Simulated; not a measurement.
# P2Sr2Ag2, revPBE with spin-orbit coupling: a self-consistent calculation at fixed positions

Program: an electronic-structure code (development build), plane waves with its own PAW datasets. The cell is strained, with displaced atoms. It was generated, and needn't be a real material.

## Input

Lengths are in Å, energies in eV and positions fractional. Keys for the starting density, mixing and convergence are left out.

```yaml
crystal:
  lattice:
    - [4.542031, -0.005079, 0.055901]
    - [-2.275414, 3.861451, 0.039144]
    - [0.104347, 0.144616, 8.454319]
  atoms:
    - { symbol: P, position: [0.272157, 0.621052, 0.251727] }
    - { symbol: P, position: [0.731432, 0.307396, 0.745944] }
    - { symbol: Sr, position: [0.954901, 0.971939, 0.011188] }
    - { symbol: Sr, position: [0.959626, 0.044362, 0.522391] }
    - { symbol: Ag, position: [0.368791, 0.739351, 0.788079] }
    - { symbol: Ag, position: [0.653282, 0.318158, 0.21163] }
kpoints:
  mp_grid: { grid: [5, 5, 2], shift: [0.5, 0.5, 0.5] }
magnetization:
  noncollinear: true
  spin_orbit: true
scf:
  occupations: { method: fermi_dirac }
hamiltonian:
  pseudopotentials: { kind: paw_fr }
  xc: revpbe
basis:
  ecutwfc: 420
```

## Result

- Free energy: -23815.7875 eV per cell, -3969.2979 eV per atom (its zero depends on the PAW datasets)
- Energy extrapolated to zero smearing: -23815.7861 eV per cell
- Valence electrons: 68
- k-points at the start of the run: 25
- Spin: spinor wavefunctions, with every site's spin moment under 0.01 μB

Electrons near each atom are the smooth valence density's integral over a sphere (radii in Å: P 1.39, Sr 1.40, Ag 1.40). The spheres may overlap, only waves up to 11 Å⁻¹ are summed, and the values aren't ionic charges.

| Atom | Electrons |
|---|---|
| P 1 | 4.44 |
| P 2 | 4.69 |
| Sr 3 | 8.07 |
| Sr 4 | 8.06 |
| Ag 5 | 18.26 |
| Ag 6 | 18.15 |

Long-wave Fourier components of the smooth valence density, as the integral over the cell of the density times exp(-iG·r), in electrons:

| h k l | d, Å | Re | Im |
|---|---|---|---|
| 0 0 1 | 8.449 | 8.46 | 0.60 |
| 0 0 2 | 4.224 | -20.9 | -2.85 |
| 1 -1 0 | 3.918 | -10.8 | 2.77 |
| 1 0 0 | 3.908 | -7.56 | 4.56 |
| 0 1 0 | 3.857 | 1.44 | -0.05 |
| 1 0 1 | 3.601 | 11.9 | -0.60 |
| 1 -1 1 | 3.560 | -22.0 | -5.59 |
| 0 1 1 | 3.555 | -23.0 | 8.88 |
| 1 -1 -1 | 3.550 | 15.7 | 0.25 |
| 1 0 -1 | 3.496 | -20.2 | 1.49 |
| 0 1 -1 | 3.464 | 20.1 | -3.21 |
| 1 0 2 | 2.926 | 32.2 | -1.08 |
| 0 1 2 | 2.899 | 4.21 | -0.72 |
| 1 -1 2 | 2.878 | 14.9 | 0.91 |

This state isn't known to be the ground state.
